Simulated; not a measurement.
# Mo2S4, PBE: a self-consistent calculation at fixed positions

Program: an electronic-structure code (development build), plane waves with its own PAW datasets. The cell matches entry 9009144 of the Crystallography Open Database, at 0.967 times its volume per atom.

## Input

Lengths are in Å, energies in eV and positions fractional. Keys for the starting density, mixing and convergence are left out.

```yaml
crystal:
  lattice:
    - [3.12485533, 0.0, 0.0]
    - [-1.56242767, 2.70620738, 0.0]
    - [0.0, 0.0, 12.15671951]
  atoms:
    - { symbol: Mo, position: [0.33333, 0.66667, 0.25] }
    - { symbol: Mo, position: [0.66666, 0.33333, 0.75] }
    - { symbol: S, position: [0.33333, 0.66667, 0.629] }
    - { symbol: S, position: [0.66666, 0.33333, 0.129] }
    - { symbol: S, position: [0.33333, 0.66667, 0.871] }
    - { symbol: S, position: [0.66667, 0.33334, 0.371] }
kpoints:
  mp_grid: { grid: [7, 7, 2], shift: [0.0, 0.0, 0.5] }
magnetization:
  spin_polarized: false
scf:
  occupations: { method: fermi_dirac }
  lower_state_search: "off"
hamiltonian:
  pseudopotentials: { kind: paw }
  xc: pbe
basis:
  ecutwfc: 420
```

## Result

- Free energy: -13524.9702 eV per cell, -2254.1617 eV per atom (its zero depends on the PAW datasets)
- Energy extrapolated to zero smearing: -13524.9695 eV per cell
- Valence electrons: 52
- k-points at the start of the run: 8
- Spin: not polarised

Electrons near each atom are the smooth valence density's integral over a sphere (radii in Å: Mo 1.40, S 1.32). The spheres may overlap, only waves up to 11 Å⁻¹ are summed, and the values aren't ionic charges.

| Atom | Electrons |
|---|---|
| Mo 1 | 13.28 |
| Mo 2 | 13.28 |
| S 3 | 5.64 |
| S 4 | 5.64 |
| S 5 | 5.64 |
| S 6 | 5.64 |

Long-wave Fourier components of the smooth valence density, as its integral over the cell times exp(-iG·r), in electrons:

| h k l | d, Å | Re | Im |
|---|---|---|---|
| 0 0 2 | 6.078 | -24.7 | 0.00 |
| 0 0 4 | 3.039 | 5.14 | 0.00 |
| 1 0 0 | 2.706 | -11.3 | 0.00 |
| 0 1 0 | 2.706 | -11.3 | 0.00 |
| 1 -1 0 | 2.706 | -11.3 | 0.00 |
| 1 0 1 | 2.642 | -6.40 | 0.00 |
| 1 0 -1 | 2.642 | 6.40 | 0.00 |
| 0 1 1 | 2.642 | 6.40 | 0.00 |
| 0 1 -1 | 2.642 | -6.40 | 0.00 |
| 1 -1 1 | 2.642 | 6.40 | 0.00 |
| 1 -1 -1 | 2.642 | -6.40 | 0.00 |
| 1 0 2 | 2.472 | 6.27 | 0.00 |
| 1 0 -2 | 2.472 | 6.27 | 0.00 |
| 0 1 2 | 2.472 | 6.27 | 0.00 |

This state isn't known to be the ground state.
